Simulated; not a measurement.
# Sn2ZnNa6, PBE: a self-consistent calculation at fixed positions

Program: an electronic-structure code (development build), plane waves with its own PAW datasets. The cell is strained, with displaced atoms. It was generated, and needn't be a real material.

## Input

Lengths are in Å, energies in eV and positions fractional. Keys for the starting density, mixing and convergence are left out.

```yaml
crystal:
  lattice:
    - [0.008594, 5.661615, -0.095522]
    - [5.024749, -2.822896, 0.063515]
    - [1.276515, 0.16303, -9.326186]
  atoms:
    - { symbol: Sn, position: [0.137163, 0.262671, 0.765864] }
    - { symbol: Sn, position: [0.8548, 0.707758, 0.246606] }
    - { symbol: Zn, position: [0.013584, 0.988371, 0.994455] }
    - { symbol: Na, position: [0.486697, 0.957638, 0.72768] }
    - { symbol: Na, position: [0.536891, 0.057129, 0.284717] }
    - { symbol: Na, position: [0.285221, 0.581589, 0.068531] }
    - { symbol: Na, position: [0.725955, 0.417264, 0.928456] }
    - { symbol: Na, position: [0.163465, 0.325074, 0.41555] }
    - { symbol: Na, position: [0.828472, 0.662776, 0.575967] }
kpoints:
  mp_grid: { grid: [4, 4, 2], shift: [0.0, 0.0, 0.5] }
magnetization:
  spin_polarized: false
scf:
  occupations: { method: fermi_dirac }
  lower_state_search: "off"
hamiltonian:
  pseudopotentials: { kind: paw }
  xc: pbe
basis:
  ecutwfc: 420
```

## Result

- Free energy: -24287.2276 eV per cell, -2698.5808 eV per atom (its zero depends on the PAW datasets)
- Energy extrapolated to zero smearing: -24287.2036 eV per cell
- Valence electrons: 94
- k-points at the start of the run: 16
- Spin: not polarised

Electrons near each atom are the smooth valence density's integral over a sphere (radii in Å: Sn 1.40, Zn 1.40, Na 1.40). The spheres may overlap, only waves up to 11 Å⁻¹ are summed, and the values aren't ionic charges.

| Atom | Electrons |
|---|---|
| Sn 1 | 12.31 |
| Sn 2 | 12.26 |
| Zn 3 | 11.27 |
| Na 4 | 8.24 |
| Na 5 | 8.23 |
| Na 6 | 8.25 |
| Na 7 | 8.26 |
| Na 8 | 8.21 |
| Na 9 | 8.22 |

Long-wave Fourier components of the smooth valence density, as its integral over the cell times exp(-iG·r), in electrons:

| h k l | d, Å | Re | Im |
|---|---|---|---|
| 0 0 1 | 9.326 | 10.5 | 0.19 |
| 0 1 0 | 4.985 | 0.06 | -0.64 |
| 1 -1 0 | 4.925 | 12.7 | -2.12 |
| 1 0 0 | 4.918 | 14.1 | 0.90 |
| 0 0 2 | 4.663 | -8.19 | 4.18 |
| 0 1 1 | 4.660 | 15.6 | 2.76 |
| 1 0 1 | 4.532 | 10.8 | -1.76 |
| 1 -1 -1 | 4.420 | 8.17 | -1.34 |
| 1 -1 1 | 4.292 | -3.79 | 0.32 |
| 1 0 -1 | 4.189 | -1.74 | -2.34 |
| 0 1 -1 | 4.172 | -10.9 | -2.13 |
| 0 1 2 | 3.655 | 7.80 | 3.37 |
| 1 0 2 | 3.557 | 13.1 | -0.16 |
| 1 -1 -2 | 3.448 | 11.7 | -1.71 |

This state isn't known to be the ground state.
